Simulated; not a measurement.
# NO4, r2SCAN: a self-consistent calculation at fixed positions

Program: an electronic-structure code (development build), plane waves with its own PAW datasets. The system is an isolated atom, molecule or cluster in a periodic box.

## Input

Lengths are in Å, energies in eV and positions fractional. Keys for the starting density, mixing and convergence are left out.

```yaml
crystal:
  lattice:
    - [12.10288, 0.0, 0.0]
    - [0.0, 12.10288, 0.0]
    - [0.0, 0.0, 12.10288]
  atoms:
    - { symbol: "N", position: [0.5, 0.5, 0.5] }
    - { symbol: O, position: [0.602200351, 0.5, 0.5] }
    - { symbol: O, position: [0.5, 0.602200351, 0.5] }
    - { symbol: O, position: [0.397799649, 0.5, 0.5] }
    - { symbol: O, position: [0.5, 0.397799649, 0.5] }
kpoints:
  mp_grid: { grid: [1, 1, 1], shift: [0.0, 0.0, 0.0] }
magnetization:
  spin_polarized: true
scf:
  occupations: { method: fermi_dirac }
hamiltonian:
  pseudopotentials: { kind: paw }
  xc: r2scan
basis:
  ecutwfc: 500
```

## Result

- Free energy: -2637.2229 eV per cell, -527.4446 eV per atom (its zero depends on the PAW datasets)
- Energy extrapolated to zero smearing: -2637.2048 eV per cell
- Valence electrons: 29
- k-points at the start of the run: 1
- Spin: collinear
- Total spin moment of the cell: about -1.0 μB

Electrons near each atom are the smooth valence density's integral over a sphere (radii in Å: N 1.02, O 0.95). The spheres may overlap, only waves up to 11 Å⁻¹ are summed, and the values aren't ionic charges. The spin moments are the program's own, from other spheres that don't overlap.

| Atom | Electrons | Spin moment, μB |
|---|---|---|
| N 1 | 7.87 | 0.04 |
| O 2 | 5.97 | -0.17 |
| O 3 | 5.97 | -0.17 |
| O 4 | 5.97 | -0.17 |
| O 5 | 5.97 | -0.17 |

Long-wave Fourier components of the smooth valence density, as its integral over the cell times exp(-iG·r), in electrons:

| h k l | d, Å | Re | Im |
|---|---|---|---|
| 0 0 1 | 12.103 | -28.3 | 0.00 |
| 0 1 0 | 12.103 | -25.9 | 0.00 |
| 1 0 0 | 12.103 | -25.9 | 0.00 |
| 0 1 1 | 8.558 | 25.3 | 0.00 |
| 0 1 -1 | 8.558 | 25.3 | 0.00 |
| 1 0 1 | 8.558 | 25.3 | 0.00 |
| 1 0 -1 | 8.558 | 25.3 | 0.00 |
| 1 1 0 | 8.558 | 23.0 | 0.00 |
| 1 -1 0 | 8.558 | 23.0 | 0.00 |
| 1 1 1 | 6.988 | -22.4 | 0.00 |
| 1 1 -1 | 6.988 | -22.4 | 0.00 |
| 1 -1 1 | 6.988 | -22.4 | 0.00 |
| 1 -1 -1 | 6.988 | -22.4 | 0.00 |
| 0 0 2 | 6.051 | 26.4 | 0.00 |

This state isn't known to be the ground state.
